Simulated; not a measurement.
# S2KTi, PBE with spin-orbit coupling: a self-consistent calculation at fixed positions

Program: an electronic-structure code (development build), plane waves with its own PAW datasets. The cell is a known structure type with other elements put in, at an estimated volume. It was generated, and needn't be a real material.

## Input

Lengths are in Å, energies in eV and positions fractional. Keys for the starting density, mixing and convergence are left out.

```yaml
crystal:
  lattice:
    - [3.635791, 0.0, 0.0]
    - [-1.817896, 3.148688, 0.0]
    - [0.0, -2.099122, 7.088014]
  atoms:
    - { symbol: S, position: [0.276, 0.552, 0.828] }
    - { symbol: S, position: [0.724, 0.448, 0.172] }
    - { symbol: K, position: [0.5, 0.0, 0.5] }
    - { symbol: Ti, position: [0.0, 0.0, 0.0], spin: 1, spin_axis: [-0.70776, -0.30228, 0.63852] }
kpoints:
  mp_grid: { grid: [6, 6, 3], shift: [0.0, 0.0, 0.0] }
magnetization:
  noncollinear: true
  spin_orbit: true
scf:
  occupations: { method: fermi_dirac }
hamiltonian:
  pseudopotentials: { kind: paw_fr }
  xc: pbe
basis:
  ecutwfc: 420
```

## Result

- Free energy: -5846.8730 eV per cell, -1461.7182 eV per atom (its zero depends on the PAW datasets)
- Energy extrapolated to zero smearing: -5846.8394 eV per cell
- Valence electrons: 33
- k-points at the start of the run: 56
- Spin: spinor wavefunctions
- Total spin moment of the cell: about (-0.6, -0.2, 0.5) μB

Electrons near each atom are the smooth valence density's integral over a sphere (radii in Å: S 1.32, K 1.40, Ti 1.40). The spheres may overlap, only waves up to 11 Å⁻¹ are summed, and the values aren't ionic charges. The spin moments are the program's own, under a smooth weight round each atom that overlaps its neighbours', so an atom can show some of a neighbour's spin and they needn't add up to the total.

| Atom | Electrons | Spin moment (x, y, z), μB |
|---|---|---|
| S 1 | 5.51 | -0.02, -0.01, 0.01 |
| S 2 | 5.51 | -0.02, -0.01, 0.01 |
| K 3 | 7.88 | 0.00, 0.00, 0.00 |
| Ti 4 | 11.12 | -0.41, -0.18, 0.37 |

Long-wave Fourier components of the smooth valence density, as its integral over the cell times exp(-iG·r), in electrons:

| h k l | d, Å | Re | Im |
|---|---|---|---|
| 0 0 1 | 7.088 | 7.86 | 0.00 |
| 0 0 2 | 3.544 | 9.95 | 0.00 |
| 1 -1 0 | 3.115 | 1.33 | 0.00 |
| 0 1 -1 | 3.115 | 1.33 | 0.00 |
| 1 0 0 | 3.115 | 1.33 | 0.00 |
| 0 1 0 | 3.019 | 7.25 | 0.00 |
| 1 -1 1 | 3.019 | 7.25 | 0.00 |
| 1 0 -1 | 3.019 | 7.25 | 0.00 |
| 1 -1 -1 | 2.709 | 14.8 | 0.00 |
| 1 0 1 | 2.709 | 14.8 | 0.00 |
| 0 1 -2 | 2.709 | 14.8 | 0.00 |
| 0 1 1 | 2.531 | -0.67 | 0.00 |
| 1 -1 2 | 2.531 | -0.67 | 0.00 |
| 1 0 -2 | 2.531 | -0.67 | 0.00 |

This state isn't known to be the ground state.
